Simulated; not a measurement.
# O12Zn2V4, PBE: a self-consistent calculation at fixed positions

Program: an electronic-structure code (development build), plane waves with its own PAW datasets. The cell matches entry 1534159 of the Crystallography Open Database, at 0.966 times its volume per atom.

## Input

Lengths are in Å, energies in eV and positions fractional. Keys for the starting density, mixing and convergence are left out.

```yaml
crystal:
  lattice:
    - [4.56742485, 1.74256005, 0.0]
    - [9.1348497, -3.48512011, 0.0]
    - [2.38672411, 0.0, -6.04356991]
  atoms:
    - { symbol: O, position: [0.995, 0.4725, 0.716] }
    - { symbol: O, position: [0.995, 0.9725, 0.716] }
    - { symbol: O, position: [0.055, 0.0025, 0.284] }
    - { symbol: O, position: [0.055, 0.5025, 0.284] }
    - { symbol: O, position: [0.703, 0.3405, 0.432] }
    - { symbol: O, position: [0.703, 0.8405, 0.432] }
    - { symbol: O, position: [0.319, 0.1485, 0.568] }
    - { symbol: O, position: [0.319, 0.6485, 0.568] }
    - { symbol: O, position: [0.703, 0.3005, 0.891] }
    - { symbol: O, position: [0.703, 0.8005, 0.891] }
    - { symbol: O, position: [0.399, 0.1485, 0.109] }
    - { symbol: O, position: [0.399, 0.6485, 0.109] }
    - { symbol: Zn, position: [0.0, 0.0, 0.0] }
    - { symbol: Zn, position: [0.0, 0.5, 0.0] }
    - { symbol: V, position: [0.826, 0.396, 0.653] }
    - { symbol: V, position: [0.826, 0.896, 0.653] }
    - { symbol: V, position: [0.208, 0.087, 0.347] }
    - { symbol: V, position: [0.208, 0.587, 0.347] }
kpoints:
  mp_grid: { grid: [6, 3, 3], shift: [0.0, 0.0, 0.0] }
magnetization:
  spin_polarized: false
scf:
  occupations: { method: fermi_dirac, width: 0.134 }
hamiltonian:
  pseudopotentials: { kind: paw }
  xc: pbe
basis:
  ecutwfc: 420
```

## Result

- Free energy: -25104.7301 eV per cell, -1394.7072 eV per atom (its zero depends on the PAW datasets)
- Energy extrapolated to zero smearing: -25104.7298 eV per cell
- Valence electrons: 148
- k-points at the start of the run: 28
- Spin: not polarised

Electrons near each atom are the smooth valence density's integral over a sphere (radii in Å: O 0.95, Zn 1.40, V 1.40). The spheres may overlap, only waves up to 11 Å⁻¹ are summed, and the values aren't ionic charges.

| Atom | Electrons |
|---|---|
| O 1 | 5.75 |
| O 2 | 5.75 |
| O 3 | 5.75 |
| O 4 | 5.75 |
| O 5 | 5.81 |
| O 6 | 5.81 |
| O 7 | 5.81 |
| O 8 | 5.81 |
| O 9 | 5.71 |
| O 10 | 5.71 |
| O 11 | 5.71 |
| O 12 | 5.71 |
| Zn 13 | 11.60 |
| Zn 14 | 11.60 |
| V 15 | 14.52 |
| V 16 | 14.52 |
| V 17 | 14.52 |
| V 18 | 14.52 |

Long-wave Fourier components of the smooth valence density, as the integral over the cell of the density times exp(-iG·r), in electrons:

| h k l | d, Å | Re | Im |
|---|---|---|---|
| 0 0 1 | 6.044 | -12.1 | 0.00 |
| 1 2 1 | 4.296 | 17.9 | 0.00 |
| 1 2 0 | 4.248 | -12.9 | 0.00 |
| 0 2 0 | 3.224 | 30.7 | 0.32 |
| 1 0 0 | 3.224 | 30.7 | -0.32 |
| 1 2 2 | 3.047 | 49.3 | 0.00 |
| 0 2 1 | 3.025 | -25.4 | -9.12 |
| 1 0 1 | 3.025 | -25.4 | 9.12 |
| 0 0 2 | 3.022 | 4.33 | 0.00 |
| 1 2 -1 | 2.996 | 53.2 | 0.00 |
| 0 2 -1 | 2.693 | 32.3 | 2.10 |
| 1 0 -1 | 2.693 | 32.3 | -2.10 |
| 1 0 2 | 2.376 | -3.94 | 4.96 |
| 0 2 2 | 2.376 | -3.94 | -4.96 |

This state isn't known to be the ground state.
